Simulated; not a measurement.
# SmH2, PBE: a self-consistent calculation at fixed positions

Program: an electronic-structure code (development build), plane waves with its own PAW datasets. The cell is strained, with displaced atoms. It was generated, and needn't be a real material.

## Input

Lengths are in Å, energies in eV and positions fractional. Keys for the starting density, mixing and convergence are left out.

```yaml
crystal:
  lattice:
    - [0.032451, 2.794154, 2.800724]
    - [2.746479, 0.061163, 2.772012]
    - [2.817603, 2.836566, -0.009961]
  atoms:
    - { symbol: Sm, position: [0.990718, 0.986438, 0.018837] }
    - { symbol: H, position: [0.23737, 0.265742, 0.247979] }
    - { symbol: H, position: [0.750044, 0.759796, 0.744055] }
kpoints:
  mp_grid: { grid: [6, 6, 6], shift: [0.5, 0.5, 0.5] }
magnetization:
  spin_polarized: false
scf:
  occupations: { method: fermi_dirac }
  lower_state_search: "off"
hamiltonian:
  pseudopotentials: { kind: paw }
  xc: pbe
basis:
  ecutwfc: 420
```

## Result

- Free energy: -8273.5112 eV per cell, -2757.8371 eV per atom (its zero depends on the PAW datasets)
- Energy extrapolated to zero smearing: -8273.1386 eV per cell
- Valence electrons: 18
- k-points at the start of the run: 108
- Spin: not polarised

Electrons near each atom are the smooth valence density's integral over a sphere (radii in Å: Sm 1.40, H 0.66). The spheres may overlap, only waves up to 11 Å⁻¹ are summed, and the values aren't ionic charges.

| Atom | Electrons |
|---|---|
| Sm 1 | 13.63 |
| H 2 | 0.66 |
| H 3 | 0.66 |

Long-wave Fourier components of the smooth valence density, as the integral over the cell of the density times exp(-iG·r), in electrons:

| h k l | d, Å | Re | Im |
|---|---|---|---|
| 0 0 1 | 3.258 | 9.25 | -1.10 |
| 1 1 1 | 3.243 | 9.27 | 0.23 |
| 1 0 0 | 3.192 | 9.21 | 0.54 |
| 0 1 0 | 3.148 | 8.98 | 0.76 |
| 1 1 0 | 2.791 | 6.54 | 1.23 |
| 1 0 1 | 2.783 | 6.59 | -0.58 |
| 0 1 1 | 2.764 | 6.55 | -0.19 |
| 1 1 2 | 1.999 | 6.08 | -0.47 |
| 1 0 -1 | 1.978 | 5.91 | 0.90 |
| 2 1 1 | 1.978 | 5.97 | 0.44 |
| 0 1 -1 | 1.964 | 5.80 | 0.91 |
| 1 2 1 | 1.950 | 5.80 | 0.45 |
| 1 -1 0 | 1.926 | 5.68 | -0.02 |
| 2 1 2 | 1.696 | 3.68 | -0.13 |

This state isn't known to be the ground state. Spin polarisation was switched off, and a magnetic state may lie much lower.
